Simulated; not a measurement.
# Cl8, r2SCAN: a self-consistent calculation at fixed positions

Program: an electronic-structure code (development build), plane waves with its own PAW datasets. The cell is strained, with displaced atoms. It was generated, and needn't be a real material.

## Input

Lengths are in Å, energies in eV and positions fractional. Keys for the starting density, mixing and convergence are left out.

```yaml
crystal:
  lattice:
    - [-6.196166, 0.01977, -0.011156]
    - [0.02617, -8.166692, 0.065052]
    - [0.00801, -0.035282, 4.425478]
  atoms:
    - { symbol: Cl, position: [0.000873, 0.93323, 0.150984] }
    - { symbol: Cl, position: [0.501963, 0.874414, 0.654853] }
    - { symbol: Cl, position: [0.016511, 0.623455, 0.666251] }
    - { symbol: Cl, position: [0.501852, 0.597347, 0.134689] }
    - { symbol: Cl, position: [0.998789, 0.115972, 0.820322] }
    - { symbol: Cl, position: [0.500567, 0.07353, 0.36855] }
    - { symbol: Cl, position: [0.999564, 0.392173, 0.427081] }
    - { symbol: Cl, position: [0.481173, 0.391713, 0.864877] }
kpoints:
  mp_grid: { grid: [3, 3, 4], shift: [0.5, 0.0, 0.0] }
magnetization:
  spin_polarized: false
scf:
  occupations: { method: fermi_dirac }
  lower_state_search: "off"
hamiltonian:
  pseudopotentials: { kind: paw }
  xc: r2scan
basis:
  ecutwfc: 500
```

## Result

- Free energy: -8668.4571 eV per cell, -1083.5571 eV per atom (its zero depends on the PAW datasets)
- Energy extrapolated to zero smearing: -8668.4567 eV per cell
- Valence electrons: 56
- k-points at the start of the run: 19
- Spin: not polarised

Electrons near each atom are the smooth valence density's integral over a sphere (radii in Å: Cl 1.28). The spheres may overlap, only waves up to 11 Å⁻¹ are summed, and the values aren't ionic charges.

| Atom | Electrons |
|---|---|
| Cl 1 | 6.14 |
| Cl 2 | 6.15 |
| Cl 3 | 6.02 |
| Cl 4 | 6.12 |
| Cl 5 | 6.14 |
| Cl 6 | 6.16 |
| Cl 7 | 6.03 |
| Cl 8 | 6.12 |

Long-wave Fourier components of the smooth valence density, as its integral over the cell times exp(-iG·r), in electrons:

| h k l | d, Å | Re | Im |
|---|---|---|---|
| 0 1 0 | 8.166 | 1.07 | 0.15 |
| 1 0 0 | 6.196 | 0.01 | -1.10 |
| 1 -1 0 | 4.951 | 0.89 | 3.01 |
| 1 1 0 | 4.921 | 0.82 | -1.24 |
| 0 0 1 | 4.425 | -1.46 | 3.02 |
| 0 2 0 | 4.083 | 10.3 | -0.16 |
| 0 1 1 | 3.917 | -0.45 | -1.64 |
| 0 1 -1 | 3.865 | -0.91 | 1.87 |
| 1 0 -1 | 3.607 | -2.52 | -1.89 |
| 1 0 1 | 3.595 | -1.16 | 1.63 |
| 1 -2 0 | 3.419 | -0.61 | 1.93 |
| 1 2 0 | 3.399 | -0.44 | -2.11 |
| 1 -1 -1 | 3.320 | 16.4 | 0.09 |
| 1 1 1 | 3.301 | 14.4 | 0.05 |

This state isn't known to be the ground state.
